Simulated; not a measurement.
# Cu2P4Ho2, PBE: a self-consistent calculation at fixed positions

Program: an electronic-structure code (development build), plane waves with its own PAW datasets. The cell matches entry 1531904 of the Crystallography Open Database, at 1.034 times its volume per atom.

## Input

Lengths are in Å, energies in eV and positions fractional. Keys for the starting density, mixing and convergence are left out.

```yaml
crystal:
  lattice:
    - [2.66568973, 2.68186687, 0.0]
    - [2.66568973, -2.68186687, 0.0]
    - [0.0, 0.0, -9.75178358]
  atoms:
    - { symbol: Cu, position: [0.25, 0.25, 0.5] }
    - { symbol: Cu, position: [0.75, 0.75, 0.5] }
    - { symbol: P, position: [0.25, 0.25, 0.0] }
    - { symbol: P, position: [0.75, 0.75, 0.0] }
    - { symbol: Ho, position: [0.25, 0.75, 0.765] }
    - { symbol: Ho, position: [0.75, 0.25, 0.235] }
    - { symbol: P, position: [0.25, 0.75, 0.3403] }
    - { symbol: P, position: [0.75, 0.25, 0.6597] }
kpoints:
  mp_grid: { grid: [5, 5, 2], shift: [0.0, 0.0, 0.0] }
magnetization:
  spin_polarized: true
scf:
  occupations: { method: fermi_dirac, width: 0.0872 }
hamiltonian:
  pseudopotentials: { kind: paw }
  xc: pbe
basis:
  ecutwfc: 420
```

## Result

- Free energy: -38918.1702 eV per cell, -4864.7713 eV per atom (its zero depends on the PAW datasets)
- Energy extrapolated to zero smearing: -38918.0971 eV per cell
- Valence electrons: 100
- k-points at the start of the run: 26 (the crystal's symmetry wasn't imposed)
- Spin: collinear
- Total spin moment of the cell: about 0.0 μB

Electrons near each atom are the smooth valence density's integral over a sphere (radii in Å: Cu 1.40, P 1.39, Ho 1.40). The spheres may overlap, only waves up to 11 Å⁻¹ are summed, and the values aren't ionic charges. The spin moments are the program's own, from other spheres that don't overlap.

| Atom | Electrons | Spin moment, μB |
|---|---|---|
| Cu 1 | 18.81 | 0.00 |
| Cu 2 | 18.81 | 0.00 |
| P 3 | 4.40 | 0.00 |
| P 4 | 4.40 | 0.00 |
| Ho 5 | 18.93 | -3.73 |
| Ho 6 | 18.93 | 3.73 |
| P 7 | 4.69 | 0.01 |
| P 8 | 4.69 | -0.01 |

Long-wave Fourier components of the smooth valence density, as its integral over the cell times exp(-iG·r), in electrons:

| h k l | d, Å | Re | Im |
|---|---|---|---|
| 0 0 1 | 9.752 | -28.9 | 0.00 |
| 0 0 2 | 4.876 | 3.93 | 0.00 |
| 0 1 1 | 3.526 | -25.5 | 0.00 |
| 0 1 -1 | 3.526 | 25.5 | 0.00 |
| 1 0 1 | 3.526 | 25.5 | 0.00 |
| 1 0 -1 | 3.526 | -25.5 | 0.00 |
| 0 0 3 | 3.251 | -29.9 | 0.00 |
| 0 1 2 | 2.988 | -8.24 | 0.00 |
| 0 1 -2 | 2.988 | 8.24 | 0.00 |
| 1 0 2 | 2.988 | 8.24 | 0.00 |
| 1 0 -2 | 2.988 | -8.24 | 0.00 |
| 1 -1 0 | 2.682 | 2.79 | 0.00 |
| 1 1 0 | 2.666 | -2.84 | 0.00 |
| 1 -1 1 | 2.586 | -25.6 | 0.00 |

This state isn't known to be the ground state. An open f shell has many self-consistent states, and a run often ends in a higher one.
